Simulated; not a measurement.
# N2Ba4H2, r2SCAN: a self-consistent calculation at fixed positions

Program: an electronic-structure code (development build), plane waves with its own PAW datasets. The cell is disordered. It was generated, and needn't be a real material.

## Input

Lengths are in Å, energies in eV and positions fractional. Keys for the starting density, mixing and convergence are left out.

```yaml
crystal:
  lattice:
    - [5.838378, 1.013693, 0.838116]
    - [0.738324, 5.897469, -0.117339]
    - [-0.791972, -0.087102, 6.176112]
  atoms:
    - { symbol: "N", position: [0.781977, 0.786742, 0.543445] }
    - { symbol: "N", position: [0.876669, 0.550191, 0.751824] }
    - { symbol: Ba, position: [0.095961, 0.949963, 0.795962] }
    - { symbol: Ba, position: [0.870372, 0.429693, 0.212737] }
    - { symbol: Ba, position: [0.466844, 0.030472, 0.244978] }
    - { symbol: Ba, position: [0.502451, 0.351653, 0.759192] }
    - { symbol: H, position: [0.412556, 0.56677, 0.249462] }
    - { symbol: H, position: [0.981466, 0.044665, 0.407952] }
kpoints:
  mp_grid: { grid: [3, 3, 3], shift: [0.5, 0.5, 0.5] }
magnetization:
  spin_polarized: false
scf:
  occupations: { method: fermi_dirac }
  lower_state_search: "off"
hamiltonian:
  pseudopotentials: { kind: paw }
  xc: r2scan
basis:
  ecutwfc: 500
```

## Result

- Free energy: -24656.8500 eV per cell, -3082.1063 eV per atom (its zero depends on the PAW datasets)
- Energy extrapolated to zero smearing: -24656.7615 eV per cell
- Valence electrons: 52
- k-points at the start of the run: 14
- Spin: not polarised

Electrons near each atom are the smooth valence density's integral over a sphere (radii in Å: N 1.02, Ba 1.40, H 0.66). The spheres may overlap, only waves up to 11 Å⁻¹ are summed, and the values aren't ionic charges.

| Atom | Electrons |
|---|---|
| N 1 | 4.43 |
| N 2 | 4.43 |
| Ba 3 | 7.39 |
| Ba 4 | 7.41 |
| Ba 5 | 7.40 |
| Ba 6 | 7.40 |
| H 7 | 0.59 |
| H 8 | 0.60 |

Long-wave Fourier components of the smooth valence density, as its integral over the cell times exp(-iG·r), in electrons:

| h k l | d, Å | Re | Im |
|---|---|---|---|
| 0 0 1 | 6.217 | -0.88 | 4.35 |
| 1 0 0 | 5.732 | 1.22 | 7.39 |
| 0 1 0 | 5.687 | -0.29 | -1.70 |
| 1 1 0 | 4.782 | -4.51 | -2.99 |
| 0 1 -1 | 4.316 | 1.23 | -2.00 |
| 1 0 1 | 4.274 | 1.22 | 0.21 |
| 1 0 -1 | 4.157 | -0.95 | -7.93 |
| 0 1 1 | 4.086 | -4.11 | -6.38 |
| 1 1 -1 | 3.834 | 9.61 | -10.4 |
| 1 1 1 | 3.749 | -1.95 | 4.87 |
| 1 -1 0 | 3.558 | 0.38 | -12.6 |
| 1 -1 1 | 3.159 | 2.72 | 7.55 |
| 0 0 2 | 3.109 | -14.3 | -0.32 |
| 1 -1 -1 | 3.021 | -10.6 | -10.5 |

This state isn't known to be the ground state.
